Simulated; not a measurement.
# IrMn, revPBE: a self-consistent calculation at fixed positions

Program: an electronic-structure code (development build), plane waves with its own PAW datasets. The cell is a known structure type with other elements put in, then strained and with its atoms displaced. It was generated, and needn't be a real material.

## Input

Lengths are in Å, energies in eV and positions fractional. Keys for the starting density, mixing and convergence are left out.

```yaml
crystal:
  lattice:
    - [2.793814, 0.017375, -0.044311]
    - [0.017375, 2.743334, -0.013651]
    - [-0.05925, -0.018254, 3.734393]
  atoms:
    - { symbol: Ir, position: [0.510529, 0.466789, 0.496582] }
    - { symbol: Mn, position: [0.05185, 0.006247, 0.022887] }
kpoints:
  mp_grid: { grid: [6, 7, 5], shift: [0.0, 0.5, 0.0] }
magnetization:
  spin_polarized: false
scf:
  occupations: { method: fermi_dirac, width: 0.079 }
  lower_state_search: "off"
hamiltonian:
  pseudopotentials: { kind: paw }
  xc: revpbe
basis:
  ecutwfc: 420
```

## Result

- Free energy: -15846.9143 eV per cell, -7923.4572 eV per atom (its zero depends on the PAW datasets)
- Energy extrapolated to zero smearing: -15846.8810 eV per cell
- Valence electrons: 32
- k-points at the start of the run: 106
- Spin: not polarised

Electrons near each atom are the smooth valence density's integral over a sphere (radii in Å: Ir 1.40, Mn 1.40). The spheres may overlap, only waves up to 11 Å⁻¹ are summed, and the values aren't ionic charges.

| Atom | Electrons |
|---|---|
| Ir 1 | 15.99 |
| Mn 2 | 14.66 |

Long-wave Fourier components of the smooth valence density, as its integral over the cell times exp(-iG·r), in electrons:

| h k l | d, Å | Re | Im |
|---|---|---|---|
| 0 0 1 | 3.733 | -0.30 | -1.94 |
| 1 0 0 | 2.793 | 0.21 | -2.59 |
| 0 1 0 | 2.743 | 0.96 | -2.27 |
| 1 0 -1 | 2.271 | 15.2 | -2.13 |
| 0 1 -1 | 2.221 | 14.8 | 2.11 |
| 1 0 1 | 2.203 | 13.9 | -3.99 |
| 0 1 1 | 2.200 | 14.5 | 0.03 |
| 1 1 0 | 1.969 | 12.3 | -1.83 |
| 1 -1 0 | 1.945 | 12.1 | -3.50 |
| 0 0 2 | 1.866 | 11.5 | -1.75 |
| 1 1 -1 | 1.763 | 1.95 | -1.95 |
| 1 -1 -1 | 1.736 | 2.23 | 0.34 |
| 1 1 1 | 1.721 | 1.37 | -3.72 |
| 1 -1 1 | 1.714 | 1.68 | -1.57 |

This state isn't known to be the ground state.
